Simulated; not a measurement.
# Ni2P2, r2SCAN: a self-consistent calculation at fixed positions

Program: an electronic-structure code (development build), plane waves with its own PAW datasets. The cell is a known structure type with other elements put in, at an estimated volume. It was generated, and needn't be a real material.

## Input

Lengths are in Å, energies in eV and positions fractional. Keys for the starting density, mixing and convergence are left out.

```yaml
crystal:
  lattice:
    - [4.88532225, 2.44266113, 2.44266113]
    - [2.44266113, 4.88532225, 2.44266113]
    - [2.44266113, 2.44266113, 4.88532225]
  atoms:
    - { symbol: Ni, position: [0.0, 0.0, 0.0], spin: 3.0 }
    - { symbol: Ni, position: [0.5, 0.5, 0.5], spin: 3.0 }
    - { symbol: P, position: [0.25, 0.25, 0.25] }
    - { symbol: P, position: [0.75, 0.75, 0.75] }
kpoints:
  mp_grid: { grid: [6, 6, 6], shift: [0.0, 0.0, 0.0] }
magnetization:
  spin_polarized: true
scf:
  occupations: { method: gaussian, width: 0.0912 }
hamiltonian:
  pseudopotentials: { kind: paw }
  xc: r2scan
basis:
  ecutwfc: 500
```

## Result

- Free energy: -13208.9424 eV per cell, -3302.2356 eV per atom (its zero depends on the PAW datasets)
- Energy extrapolated to zero smearing: -13208.9361 eV per cell
- Valence electrons: 46
- k-points at the start of the run: 32
- Spin: collinear
- Total spin moment of the cell: about 0.0 μB

Electrons near each atom are the smooth valence density's integral over a sphere (radii in Å: Ni 1.38, P 1.39). The spheres may overlap, only waves up to 11 Å⁻¹ are summed, and the values aren't ionic charges. The spin moments are the program's own, from other spheres that don't overlap.

| Atom | Electrons | Spin moment, μB |
|---|---|---|
| Ni 1 | 17.65 | 0.02 |
| Ni 2 | 17.65 | 0.02 |
| P 3 | 4.58 | 0.00 |
| P 4 | 4.58 | 0.00 |

Long-wave Fourier components of the smooth valence density, as the integral over the cell of the density times exp(-iG·r), in electrons:

| h k l | d, Å | Re | Im |
|---|---|---|---|
| 2 2 2 | 2.821 | 23.4 | 0.00 |
| 1 1 0 | 2.821 | 23.4 | 0.00 |
| 1 0 1 | 2.821 | 23.4 | 0.00 |
| 0 1 1 | 2.821 | 23.4 | 0.00 |
| 1 1 2 | 2.443 | 26.1 | 0.00 |
| 2 1 1 | 2.443 | 26.1 | 0.00 |
| 1 2 1 | 2.443 | 26.1 | 0.00 |
| 3 2 3 | 1.727 | 18.3 | 0.00 |
| 3 3 2 | 1.727 | 18.3 | 0.00 |
| 2 3 3 | 1.727 | 18.3 | 0.00 |
| 0 1 -1 | 1.727 | 18.3 | 0.00 |
| 1 0 -1 | 1.727 | 18.3 | 0.00 |
| 1 -1 0 | 1.727 | 18.3 | 0.00 |
| 4 3 3 | 1.473 | 15.7 | 0.00 |

This state isn't known to be the ground state.
